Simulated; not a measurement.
# Cu2Zr2, PBE: a self-consistent calculation at fixed positions

Program: an electronic-structure code (development build), plane waves with its own PAW datasets. The cell is a known structure type with other elements put in, at an estimated volume. It was generated, and needn't be a real material.

## Input

Lengths are in Å, energies in eV and positions fractional. Keys for the starting density, mixing and convergence are left out.

```yaml
crystal:
  lattice:
    - [3.252531, 0.0, 0.0]
    - [0.0, 3.252531, 0.0]
    - [0.0, 0.0, 6.192752]
  atoms:
    - { symbol: Cu, position: [0.0, 0.5, 0.105] }
    - { symbol: Cu, position: [0.5, 0.0, 0.895] }
    - { symbol: Zr, position: [0.0, 0.5, 0.645] }
    - { symbol: Zr, position: [0.5, 0.0, 0.355] }
kpoints:
  mp_grid: { grid: [6, 6, 3], shift: [0.5, 0.5, 0.0] }
magnetization:
  spin_polarized: false
scf:
  occupations: { method: fermi_dirac }
  lower_state_search: "off"
hamiltonian:
  pseudopotentials: { kind: paw }
  xc: pbe
basis:
  ecutwfc: 420
```

## Result

- Free energy: -21618.3715 eV per cell, -5404.5929 eV per atom (its zero depends on the PAW datasets)
- Energy extrapolated to zero smearing: -21618.3473 eV per cell
- Valence electrons: 62
- k-points at the start of the run: 12
- Spin: not polarised

Electrons near each atom are the smooth valence density's integral over a sphere (radii in Å: Cu 1.40, Zr 1.40). The spheres may overlap, only waves up to 11 Å⁻¹ are summed, and the values aren't ionic charges.

| Atom | Electrons |
|---|---|
| Cu 1 | 18.71 |
| Cu 2 | 18.71 |
| Zr 3 | 10.22 |
| Zr 4 | 10.22 |

Long-wave Fourier components of the smooth valence density, as the integral over the cell of the density times exp(-iG·r), in electrons:

| h k l | d, Å | Re | Im |
|---|---|---|---|
| 0 0 1 | 6.193 | 15.7 | 0.00 |
| 0 0 2 | 3.096 | 4.33 | 0.00 |
| 0 1 1 | 2.880 | 0.00 | 8.65 |
| 0 1 -1 | 2.880 | 0.00 | -8.65 |
| 1 0 1 | 2.880 | 0.00 | -8.65 |
| 1 0 -1 | 2.880 | 0.00 | 8.65 |
| 1 1 0 | 2.300 | -33.1 | 0.00 |
| 1 -1 0 | 2.300 | -33.1 | 0.00 |
| 0 1 2 | 2.243 | 0.00 | 31.4 |
| 0 1 -2 | 2.243 | 0.00 | -31.4 |
| 1 0 2 | 2.243 | 0.00 | -31.4 |
| 1 0 -2 | 2.243 | 0.00 | 31.4 |
| 1 1 1 | 2.156 | -14.5 | 0.00 |
| 1 1 -1 | 2.156 | -14.5 | 0.00 |

This state isn't known to be the ground state.
